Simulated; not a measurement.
# Sr3Te2C4, PBE: a self-consistent calculation at fixed positions

Program: an electronic-structure code (development build), plane waves with its own PAW datasets. The cell is a crystal's, with a point defect. It was generated, and needn't be a real material.

## Input

Lengths are in Å, energies in eV and positions fractional. Keys for the starting density, mixing and convergence are left out.

```yaml
crystal:
  lattice:
    - [-0.004159, 6.261076, 6.262372]
    - [3.13716, -3.138949, 3.137515]
    - [3.134155, 3.135367, -3.138093]
  atoms:
    - { symbol: Sr, position: [0.373884, 0.883806, 0.125669] }
    - { symbol: Sr, position: [0.119918, 0.621487, 0.381914] }
    - { symbol: Sr, position: [0.62891, 0.119866, 0.864259] }
    - { symbol: Te, position: [0.247983, 0.265331, 0.746637] }
    - { symbol: Te, position: [0.753288, 0.752014, 0.236153] }
    - { symbol: C, position: [0.440312, 0.450248, 0.541342] }
    - { symbol: C, position: [0.940974, 0.943408, 0.047467] }
    - { symbol: C, position: [0.049926, 0.054334, 0.937037] }
    - { symbol: C, position: [0.556139, 0.556182, 0.45895] }
kpoints:
  mp_grid: { grid: [2, 4, 4], shift: [0.0, 0.5, 0.5] }
magnetization:
  spin_polarized: false
scf:
  occupations: { method: fermi_dirac }
  lower_state_search: "off"
hamiltonian:
  pseudopotentials: { kind: paw }
  xc: pbe
basis:
  ecutwfc: 420
```

## Result

- Free energy: -25592.7908 eV per cell, -2843.6434 eV per atom (its zero depends on the PAW datasets)
- Energy extrapolated to zero smearing: -25592.7144 eV per cell
- Valence electrons: 78
- k-points at the start of the run: 16
- Spin: not polarised

Electrons near each atom are the smooth valence density's integral over a sphere (radii in Å: Sr 1.40, Te 1.40, C 1.06). The spheres may overlap, only waves up to 11 Å⁻¹ are summed, and the values aren't ionic charges.

| Atom | Electrons |
|---|---|
| Sr 1 | 8.09 |
| Sr 2 | 8.00 |
| Sr 3 | 8.00 |
| Te 4 | 14.05 |
| Te 5 | 14.04 |
| C 6 | 3.99 |
| C 7 | 3.85 |
| C 8 | 3.85 |
| C 9 | 3.94 |

Long-wave Fourier components of the smooth valence density, as its integral over the cell times exp(-iG·r), in electrons:

| h k l | d, Å | Re | Im |
|---|---|---|---|
| 1 0 0 | 8.855 | -5.31 | -5.80 |
| 0 1 0 | 5.123 | 4.32 | 5.15 |
| 0 0 1 | 5.120 | 5.18 | -4.25 |
| 0 1 -1 | 4.437 | -13.6 | -4.17 |
| 1 -1 0 | 4.436 | 17.2 | 1.46 |
| 1 0 -1 | 4.434 | -14.2 | 7.78 |
| 1 1 0 | 4.433 | -15.4 | 8.02 |
| 1 0 1 | 4.431 | 17.2 | 1.55 |
| 2 0 0 | 4.428 | -14.9 | -5.91 |
| 1 1 -1 | 3.967 | 4.06 | -5.05 |
| 1 -1 1 | 3.967 | -5.20 | 4.03 |
| 2 -1 0 | 3.351 | 4.60 | 3.64 |
| 2 0 -1 | 3.350 | -5.98 | 4.33 |
| 2 1 0 | 3.349 | -3.43 | 4.22 |

This state isn't known to be the ground state.
